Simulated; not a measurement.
# B2O6V2, r2SCAN +U: a self-consistent calculation at fixed positions

Program: an electronic-structure code (development build), plane waves with its own PAW datasets. The cell matches entry 2310095 of the Crystallography Open Database, at 0.961 times its volume per atom.

## Input

Lengths are in Å, energies in eV and positions fractional. Keys for the starting density, mixing and convergence are left out.

```yaml
crystal:
  lattice:
    - [2.25672843, 1.30292139, 4.71117845]
    - [-2.25672843, 1.30292139, 4.71117845]
    - [0.0, -2.60584279, 4.71117845]
  atoms:
    - { symbol: B, position: [0.25, 0.25, 0.25] }
    - { symbol: B, position: [0.75, 0.75, 0.75] }
    - { symbol: O, position: [0.95, 0.25, 0.55] }
    - { symbol: O, position: [0.55, 0.95, 0.25] }
    - { symbol: O, position: [0.25, 0.55, 0.95] }
    - { symbol: O, position: [0.05, 0.75, 0.45] }
    - { symbol: O, position: [0.45, 0.05, 0.75] }
    - { symbol: O, position: [0.75, 0.45, 0.05] }
    - { symbol: V, position: [0.0, 0.0, 0.0] }
    - { symbol: V, position: [0.5, 0.5, 0.5] }
kpoints:
  mp_grid: { grid: [5, 5, 5], shift: [0.5, 0.5, 0.5] }
magnetization:
  spin_polarized: false
scf:
  occupations: { method: fermi_dirac, width: 0.0115 }
  lower_state_search: "off"
hamiltonian:
  pseudopotentials: { kind: paw }
  xc: r2scan
  hubbard: { projectors: atomic, sites: [{ species: V, l: d, u_eff: 5.38 }] }
basis:
  ecutwfc: 500
```

## Result

- Free energy: -9554.5959 eV per cell, -955.4596 eV per atom (its zero depends on the PAW datasets)
- Energy extrapolated to zero smearing: -9554.5951 eV per cell
- Valence electrons: 68
- k-points at the start of the run: 19
- Spin: not polarised

Electrons near each atom are the smooth valence density's integral over a sphere (radii in Å: B 1.15, O 0.95, V 1.40). The spheres may overlap, only waves up to 11 Å⁻¹ are summed, and the values aren't ionic charges.

| Atom | Electrons |
|---|---|
| B 1 | 5.63 |
| B 2 | 5.63 |
| O 3 | 6.02 |
| O 4 | 6.02 |
| O 5 | 6.02 |
| O 6 | 6.02 |
| O 7 | 6.02 |
| O 8 | 6.02 |
| V 9 | 12.97 |
| V 10 | 12.97 |

Eigenvalues of the Hubbard occupation matrices (for one spin):

- V 9 3d: 0.14 0.34 0.34 0.63 0.63
- V 10 3d: 0.14 0.34 0.34 0.63 0.63

Long-wave Fourier components of the smooth valence density, as its integral over the cell times exp(-iG·r), in electrons:

| h k l | d, Å | Re | Im |
|---|---|---|---|
| 0 1 1 | 3.420 | 11.4 | 0.00 |
| 1 0 1 | 3.420 | 11.4 | 0.00 |
| 1 1 0 | 3.420 | 11.4 | 0.00 |
| 1 1 2 | 2.621 | 19.9 | 0.00 |
| 1 2 1 | 2.621 | 19.9 | 0.00 |
| 2 1 1 | 2.621 | 19.9 | 0.00 |
| 2 2 2 | 2.356 | -10.4 | 0.00 |
| 0 1 -1 | 2.257 | 3.94 | 0.00 |
| 1 0 -1 | 2.257 | 3.94 | 0.00 |
| 1 -1 0 | 2.257 | 3.94 | 0.00 |
| 0 2 1 | 2.035 | 15.7 | 0.00 |
| 1 0 2 | 2.035 | 15.7 | 0.00 |
| 1 2 0 | 2.035 | -15.7 | 0.00 |
| 2 0 1 | 2.035 | -15.7 | 0.00 |

A later search on this cell and these settings reached a state 252 meV per atom lower, so the state above isn't the ground state.
